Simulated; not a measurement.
# Zr4Cl2S2, PBE: a self-consistent calculation at fixed positions

Program: an electronic-structure code (development build), plane waves with its own PAW datasets. The cell is a known structure type with other elements put in, at an estimated volume. It was generated, and needn't be a real material.

## Input

Lengths are in Å, energies in eV and positions fractional. Keys for the starting density, mixing and convergence are left out.

```yaml
crystal:
  lattice:
    - [1.881239, 3.258399, 0.0]
    - [-1.881239, 3.258399, 0.0]
    - [0.0, 0.0, 13.416846]
  atoms:
    - { symbol: Zr, position: [0.33333, 0.33334, 0.099] }
    - { symbol: Zr, position: [0.66666, 0.66667, 0.599] }
    - { symbol: Zr, position: [0.33333, 0.33334, 0.401] }
    - { symbol: Zr, position: [0.66667, 0.66667, 0.901] }
    - { symbol: Cl, position: [0.0, 0.0, 0.0] }
    - { symbol: Cl, position: [0.0, 0.0, 0.5] }
    - { symbol: S, position: [0.66667, 0.66666, 0.25] }
    - { symbol: S, position: [0.33334, 0.33333, 0.75] }
kpoints:
  mp_grid: { grid: [6, 6, 2], shift: [0.0, 0.0, 0.5] }
magnetization:
  spin_polarized: false
scf:
  occupations: { method: fermi_dirac }
  lower_state_search: "off"
hamiltonian:
  pseudopotentials: { kind: paw }
  xc: pbe
basis:
  ecutwfc: 420
```

## Result

- Free energy: -20703.8981 eV per cell, -2587.9873 eV per atom (its zero depends on the PAW datasets)
- Energy extrapolated to zero smearing: -20703.8061 eV per cell
- Valence electrons: 74
- k-points at the start of the run: 7
- Spin: not polarised

Electrons near each atom are the smooth valence density's integral over a sphere (radii in Å: Zr 1.40, Cl 1.28, S 1.32). The spheres may overlap, only waves up to 11 Å⁻¹ are summed, and the values aren't ionic charges.

| Atom | Electrons |
|---|---|
| Zr 1 | 10.04 |
| Zr 2 | 10.04 |
| Zr 3 | 10.04 |
| Zr 4 | 10.04 |
| Cl 5 | 6.61 |
| Cl 6 | 6.61 |
| S 7 | 5.24 |
| S 8 | 5.24 |

Long-wave Fourier components of the smooth valence density, as its integral over the cell times exp(-iG·r), in electrons:

| h k l | d, Å | Re | Im |
|---|---|---|---|
| 0 0 2 | 6.708 | 14.8 | 0.00 |
| 0 0 4 | 3.354 | -6.65 | 0.00 |
| 0 1 0 | 3.258 | -8.36 | 0.00 |
| 1 1 0 | 3.258 | -8.36 | 0.00 |
| 1 0 0 | 3.258 | -8.36 | 0.00 |
| 0 1 1 | 3.166 | -7.61 | 0.00 |
| 0 1 -1 | 3.166 | 7.61 | 0.00 |
| 1 1 1 | 3.166 | 7.61 | 0.00 |
| 1 1 -1 | 3.166 | -7.61 | 0.00 |
| 1 0 1 | 3.166 | -7.61 | 0.00 |
| 1 0 -1 | 3.166 | 7.61 | 0.00 |
| 0 1 2 | 2.931 | 5.26 | 0.00 |
| 0 1 -2 | 2.931 | 5.26 | 0.00 |
| 1 0 2 | 2.931 | 5.26 | 0.00 |

This state isn't known to be the ground state.
